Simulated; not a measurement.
# Cr2F10Ca2, PBE: a self-consistent calculation at fixed positions

Program: an electronic-structure code (development build), plane waves with its own PAW datasets. The cell is strained, with displaced atoms. It was generated, and needn't be a real material.

## Input

Lengths are in Å, energies in eV and positions fractional. Keys for the starting density, mixing and convergence are left out.

```yaml
crystal:
  lattice:
    - [4.582717, 3.291149, 0.005764]
    - [4.579741, -3.287009, -0.000536]
    - [3.338006, -0.005089, -6.890347]
  atoms:
    - { symbol: Cr, position: [0.002879, 0.993034, 0.991969] }
    - { symbol: Cr, position: [0.008256, 0.995797, 0.501418] }
    - { symbol: F, position: [0.752948, 0.787864, 0.121912] }
    - { symbol: F, position: [0.209872, 0.241731, 0.370857] }
    - { symbol: F, position: [0.250029, 0.206111, 0.875366] }
    - { symbol: F, position: [0.801615, 0.75747, 0.607279] }
    - { symbol: Ca, position: [0.543376, 0.465441, 0.735787] }
    - { symbol: Ca, position: [0.444655, 0.541112, 0.247031] }
    - { symbol: F, position: [0.720422, 0.313851, 0.016029] }
    - { symbol: F, position: [0.704849, 0.276112, 0.480359] }
    - { symbol: F, position: [0.289725, 0.693474, 0.976835] }
    - { symbol: F, position: [0.292712, 0.705104, 0.531808] }
    - { symbol: F, position: [0.932757, 0.081135, 0.748497] }
    - { symbol: F, position: [0.080393, 0.926441, 0.25329] }
kpoints:
  mp_grid: { grid: [4, 4, 3], shift: [0.0, 0.0, 0.5] }
magnetization:
  spin_polarized: false
scf:
  occupations: { method: fermi_dirac, width: 0.1207 }
  lower_state_search: "off"
hamiltonian:
  pseudopotentials: { kind: paw }
  xc: pbe
basis:
  ecutwfc: 420
```

## Result

- Free energy: -18486.3711 eV per cell, -1320.4551 eV per atom (its zero depends on the PAW datasets)
- Energy extrapolated to zero smearing: -18485.9378 eV per cell
- Valence electrons: 118
- k-points at the start of the run: 26
- Spin: not polarised

Electrons near each atom are the smooth valence density's integral over a sphere (radii in Å: Cr 1.40, F 0.96, Ca 1.40). The spheres may overlap, only waves up to 11 Å⁻¹ are summed, and the values aren't ionic charges.

| Atom | Electrons |
|---|---|
| Cr 1 | 14.03 |
| Cr 2 | 14.38 |
| F 3 | 6.71 |
| F 4 | 6.73 |
| F 5 | 6.71 |
| F 6 | 6.73 |
| Ca 7 | 8.46 |
| Ca 8 | 8.45 |
| F 9 | 6.71 |
| F 10 | 6.73 |
| F 11 | 6.73 |
| F 12 | 6.75 |
| F 13 | 6.74 |
| F 14 | 6.73 |

Long-wave Fourier components of the smooth valence density, as its integral over the cell times exp(-iG·r), in electrons:

| h k l | d, Å | Re | Im |
|---|---|---|---|
| 0 0 1 | 6.892 | -0.96 | 0.90 |
| 1 0 0 | 5.147 | 17.8 | -1.90 |
| 0 1 0 | 5.139 | 16.1 | 0.82 |
| 0 1 1 | 4.794 | 6.26 | 0.47 |
| 1 0 1 | 4.791 | -7.59 | 0.43 |
| 1 1 1 | 4.508 | -0.08 | 0.57 |
| 1 1 0 | 4.124 | 48.5 | -0.14 |
| 1 0 -1 | 3.675 | 3.83 | -0.62 |
| 0 1 -1 | 3.668 | -5.19 | -0.12 |
| 1 1 2 | 3.498 | 23.5 | 0.32 |
| 0 0 2 | 3.446 | 19.6 | -0.58 |
| 0 1 2 | 3.310 | 37.5 | 4.69 |
| 1 0 2 | 3.306 | 37.5 | 4.09 |
| 1 -1 0 | 3.289 | 38.9 | -1.05 |

This state isn't known to be the ground state.
